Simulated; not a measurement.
# Ni3Mn, r2SCAN: a self-consistent calculation at fixed positions

Program: an electronic-structure code (development build), plane waves with its own PAW datasets. The cell is strained, with displaced atoms. It was generated, and needn't be a real material.

## Input

Lengths are in Å, energies in eV and positions fractional. Keys for the starting density, mixing and convergence are left out.

```yaml
crystal:
  lattice:
    - [3.596964, -0.007666, -0.020579]
    - [-0.007666, 3.648265, 0.01953]
    - [-0.020579, 0.01953, 3.599309]
  atoms:
    - { symbol: Ni, position: [0.975826, 0.407464, 0.407375] }
    - { symbol: Ni, position: [0.472277, 0.049601, 0.511462] }
    - { symbol: Ni, position: [0.509329, 0.545509, 0.023172] }
    - { symbol: Mn, position: [0.986977, 0.940427, 0.00217] }
kpoints:
  mp_grid: { grid: [5, 5, 5], shift: [0.0, 0.0, 0.0] }
magnetization:
  spin_polarized: true
  magnetic_field: -52.72
scf:
  occupations: { method: fermi_dirac, width: 0.0312 }
hamiltonian:
  pseudopotentials: { kind: paw }
  xc: r2scan
basis:
  ecutwfc: 500
```

## Result

- Free energy: -21439.1258 eV per cell, -5359.7814 eV per atom (its zero depends on the PAW datasets)
- Energy extrapolated to zero smearing: -21439.1222 eV per cell
- Valence electrons: 69
- k-points at the start of the run: 63
- Spin: collinear
- Total spin moment of the cell: about -5.8 μB

Electrons near each atom are the smooth valence density's integral over a sphere (radii in Å: Ni 1.38, Mn 1.40). The spheres may overlap, only waves up to 11 Å⁻¹ are summed, and the values aren't ionic charges. The spin moments are the program's own, from other spheres that don't overlap.

| Atom | Electrons | Spin moment, μB |
|---|---|---|
| Ni 1 | 18.05 | -0.82 |
| Ni 2 | 17.88 | -0.82 |
| Ni 3 | 17.97 | -0.79 |
| Mn 4 | 14.70 | -3.43 |

Long-wave Fourier components of the smooth valence density, as its integral over the cell times exp(-iG·r), in electrons:

| h k l | d, Å | Re | Im |
|---|---|---|---|
| 0 1 0 | 3.648 | -1.72 | -4.26 |
| 0 0 1 | 3.599 | -0.92 | -9.36 |
| 1 0 0 | 3.597 | -3.21 | 1.48 |
| 0 1 1 | 2.576 | -9.31 | 24.8 |
| 1 -1 0 | 2.567 | -1.30 | -0.48 |
| 1 0 -1 | 2.559 | -2.41 | 8.10 |
| 1 1 0 | 2.556 | -1.53 | -6.81 |
| 0 1 -1 | 2.548 | -3.38 | 8.23 |
| 1 0 1 | 2.530 | 0.21 | -3.91 |
| 1 -1 -1 | 2.105 | 32.7 | -1.66 |
| 1 1 -1 | 2.084 | 39.0 | 2.32 |
| 1 1 1 | 2.083 | 29.8 | 6.43 |
| 1 -1 1 | 2.074 | 38.6 | 4.50 |
| 0 2 0 | 1.824 | 24.7 | 2.58 |

This state isn't known to be the ground state.
